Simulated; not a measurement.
# YB2Ru3, PBE: a self-consistent calculation at fixed positions

Program: an electronic-structure code (development build), plane waves with its own PAW datasets. The cell matches entry 1510826 of the Crystallography Open Database, at 0.980 times its volume per atom.

## Input

Lengths are in Å, energies in eV and positions fractional. Keys for the starting density, mixing and convergence are left out.

```yaml
crystal:
  lattice:
    - [5.443681, 0.0, 0.0]
    - [-2.721841, 4.714371, 0.0]
    - [0.0, 0.0, 3.007383]
  atoms:
    - { symbol: "Y", position: [0.0, 0.0, 0.0] }
    - { symbol: B, position: [0.3333, 0.6667, 0.0] }
    - { symbol: B, position: [0.6666, 0.3333, 0.0] }
    - { symbol: Ru, position: [0.5, 0.0, 0.5] }
    - { symbol: Ru, position: [0.5, 0.5, 0.5] }
    - { symbol: Ru, position: [0.0, 0.5, 0.5] }
kpoints:
  mp_grid: { grid: [4, 4, 6], shift: [0.0, 0.0, 0.5] }
magnetization:
  spin_polarized: false
scf:
  occupations: { method: gaussian, width: 0.0509 }
  lower_state_search: "off"
hamiltonian:
  pseudopotentials: { kind: paw }
  xc: pbe
basis:
  ecutwfc: 420
```

## Result

- Free energy: -21799.2349 eV per cell, -3633.2058 eV per atom (its zero depends on the PAW datasets)
- Energy extrapolated to zero smearing: -21799.2316 eV per cell
- Valence electrons: 65
- k-points at the start of the run: 21
- Spin: not polarised

Electrons near each atom are the smooth valence density's integral over a sphere (radii in Å: Y 1.40, B 1.15, Ru 1.40). The spheres may overlap, only waves up to 11 Å⁻¹ are summed, and the values aren't ionic charges.

| Atom | Electrons |
|---|---|
| Y 1 | 9.01 |
| B 2 | 3.23 |
| B 3 | 3.23 |
| Ru 4 | 15.57 |
| Ru 5 | 15.57 |
| Ru 6 | 15.57 |

Long-wave Fourier components of the smooth valence density, as its integral over the cell times exp(-iG·r), in electrons:

| h k l | d, Å | Re | Im |
|---|---|---|---|
| 0 1 0 | 4.714 | -7.24 | 0.00 |
| 1 0 0 | 4.714 | -7.24 | 0.00 |
| 1 -1 0 | 4.714 | -7.24 | 0.00 |
| 0 0 1 | 3.007 | -20.9 | 0.00 |
| 1 -2 0 | 2.722 | -1.95 | 0.00 |
| 1 1 0 | 2.722 | -1.95 | 0.00 |
| 2 -1 0 | 2.722 | -1.95 | 0.00 |
| 0 1 1 | 2.535 | 11.3 | 0.00 |
| 0 1 -1 | 2.535 | 11.3 | 0.00 |
| 1 0 1 | 2.535 | 11.3 | 0.00 |
| 1 0 -1 | 2.535 | 11.3 | 0.00 |
| 1 -1 1 | 2.535 | 11.3 | 0.00 |
| 1 -1 -1 | 2.535 | 11.3 | 0.00 |
| 0 2 0 | 2.357 | 24.9 | 0.00 |

This state isn't known to be the ground state.
